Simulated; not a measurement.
# Sn4Co4, r2SCAN: a self-consistent calculation at fixed positions

Program: an electronic-structure code (development build), plane waves with its own PAW datasets. The cell is disordered. It was generated, and needn't be a real material.

## Input

Lengths are in Å, energies in eV and positions fractional. Keys for the starting density, mixing and convergence are left out.

```yaml
crystal:
  lattice:
    - [5.188916, 0.093418, 0.39597]
    - [0.511428, 4.82417, 0.576672]
    - [-0.01894, 0.535045, 5.45936]
  atoms:
    - { symbol: Sn, position: [0.738533, 0.162667, 0.323668] }
    - { symbol: Sn, position: [0.337571, 0.902846, 0.247183] }
    - { symbol: Sn, position: [0.479956, 0.919147, 0.76037] }
    - { symbol: Sn, position: [0.834661, 0.684792, 0.096916] }
    - { symbol: Co, position: [0.990326, 0.749946, 0.628008] }
    - { symbol: Co, position: [0.315024, 0.471858, 0.044019] }
    - { symbol: Co, position: [0.652783, 0.411445, 0.701181] }
    - { symbol: Co, position: [0.162776, 0.298129, 0.489925] }
kpoints:
  mp_grid: { grid: [4, 4, 4], shift: [0.0, 0.0, 0.0] }
magnetization:
  spin_polarized: false
scf:
  occupations: { method: tetrahedron }
  lower_state_search: "off"
hamiltonian:
  pseudopotentials: { kind: paw }
  xc: r2scan
basis:
  ecutwfc: 500
```

## Result

- Free energy: -44672.9184 eV per cell, -5584.1148 eV per atom (its zero depends on the PAW datasets)
- Valence electrons: 124
- k-points at the start of the run: 36
- Spin: not polarised

Electrons near each atom are the smooth valence density's integral over a sphere (radii in Å: Sn 1.40, Co 1.39). The spheres may overlap, only waves up to 11 Å⁻¹ are summed, and the values aren't ionic charges.

| Atom | Electrons |
|---|---|
| Sn 1 | 12.59 |
| Sn 2 | 12.57 |
| Sn 3 | 12.63 |
| Sn 4 | 12.53 |
| Co 5 | 16.65 |
| Co 6 | 16.71 |
| Co 7 | 16.58 |
| Co 8 | 16.60 |

Long-wave Fourier components of the smooth valence density, as its integral over the cell times exp(-iG·r), in electrons:

| h k l | d, Å | Re | Im |
|---|---|---|---|
| 0 0 1 | 5.353 | -10.6 | 3.76 |
| 1 0 0 | 5.154 | -3.83 | -3.65 |
| 0 1 0 | 4.739 | -12.1 | 2.39 |
| 0 1 1 | 3.979 | -16.6 | 6.01 |
| 1 0 1 | 3.804 | -25.7 | -5.46 |
| 1 1 0 | 3.714 | -7.18 | 10.1 |
| 1 0 -1 | 3.628 | -6.69 | 0.90 |
| 1 1 1 | 3.377 | 2.13 | 8.13 |
| 1 -1 0 | 3.300 | -1.29 | -8.70 |
| 0 1 -1 | 3.233 | -3.82 | 21.9 |
| 1 -1 -1 | 2.962 | -13.8 | 3.91 |
| 1 1 -1 | 2.805 | 1.90 | 3.44 |
| 1 -1 1 | 2.677 | 20.7 | 8.42 |
| 0 0 2 | 2.676 | -4.79 | -23.7 |

This state isn't known to be the ground state.
